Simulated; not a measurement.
# AgLi2Pb, a composed functional: a self-consistent calculation at fixed positions

Program: an electronic-structure code (development build), plane waves with its own PAW datasets. The cell is a crystal's, with a point defect. It was generated, and needn't be a real material.

## Input

Lengths are in Å, energies in eV and positions fractional. Keys for the starting density, mixing and convergence are left out.

```yaml
crystal:
  lattice:
    - [-0.044053, 3.201536, 3.304503]
    - [3.297894, -0.008492, 3.268943]
    - [3.300299, 3.168381, -0.010897]
  atoms:
    - { symbol: Ag, position: [0.754673, 0.759798, 0.762422] }
    - { symbol: Li, position: [0.265265, 0.276792, 0.218003] }
    - { symbol: Li, position: [0.003554, 0.008607, 0.01866] }
    - { symbol: Pb, position: [0.499164, 0.472075, 0.510441] }
kpoints:
  mp_grid: { grid: [5, 5, 5], shift: [0.5, 0.5, 0.0] }
magnetization:
  spin_polarized: false
scf:
  occupations: { method: gaussian, width: 0.0127 }
  lower_state_search: "off"
hamiltonian:
  pseudopotentials: { kind: paw }
  xc:
    exchange: { pbe: { weight: 1.0, kappa: 0.604, mu: 0.1909 } }
    correlation: { pbe: { weight: 1.0, beta: 0.0436 } }
basis:
  ecutwfc: 420
```

## Result

- Free energy: -19852.5420 eV per cell, -4963.1355 eV per atom (its zero depends on the PAW datasets)
- Energy extrapolated to zero smearing: -19852.5419 eV per cell
- Valence electrons: 39
- k-points at the start of the run: 63
- Spin: not polarised

Electrons near each atom are the smooth valence density's integral over a sphere (radii in Å: Ag 1.40, Li 1.40, Pb 1.40). The spheres may overlap, only waves up to 11 Å⁻¹ are summed, and the values aren't ionic charges.

| Atom | Electrons |
|---|---|
| Ag 1 | 18.18 |
| Li 2 | 2.78 |
| Li 3 | 2.69 |
| Pb 4 | 12.23 |

Long-wave Fourier components of the smooth valence density, as the integral over the cell of the density times exp(-iG·r), in electrons:

| h k l | d, Å | Re | Im |
|---|---|---|---|
| 1 0 0 | 3.814 | -6.97 | 12.4 |
| 0 0 1 | 3.762 | -5.54 | 12.8 |
| 0 1 0 | 3.760 | -6.43 | 10.7 |
| 1 1 1 | 3.747 | -9.36 | -13.6 |
| 0 1 1 | 3.321 | -5.19 | 2.38 |
| 1 1 0 | 3.292 | -5.23 | 3.07 |
| 1 0 1 | 3.189 | -5.15 | 0.46 |
| 1 0 -1 | 2.354 | 18.7 | 0.57 |
| 1 2 1 | 2.322 | 18.0 | -1.51 |
| 1 -1 0 | 2.315 | 18.4 | -0.41 |
| 2 1 1 | 2.299 | 18.1 | -1.90 |
| 1 1 2 | 2.286 | 17.8 | -2.41 |
| 0 1 -1 | 2.282 | 17.9 | 0.93 |
| 1 -1 -1 | 2.010 | -1.63 | -6.16 |

This state isn't known to be the ground state.
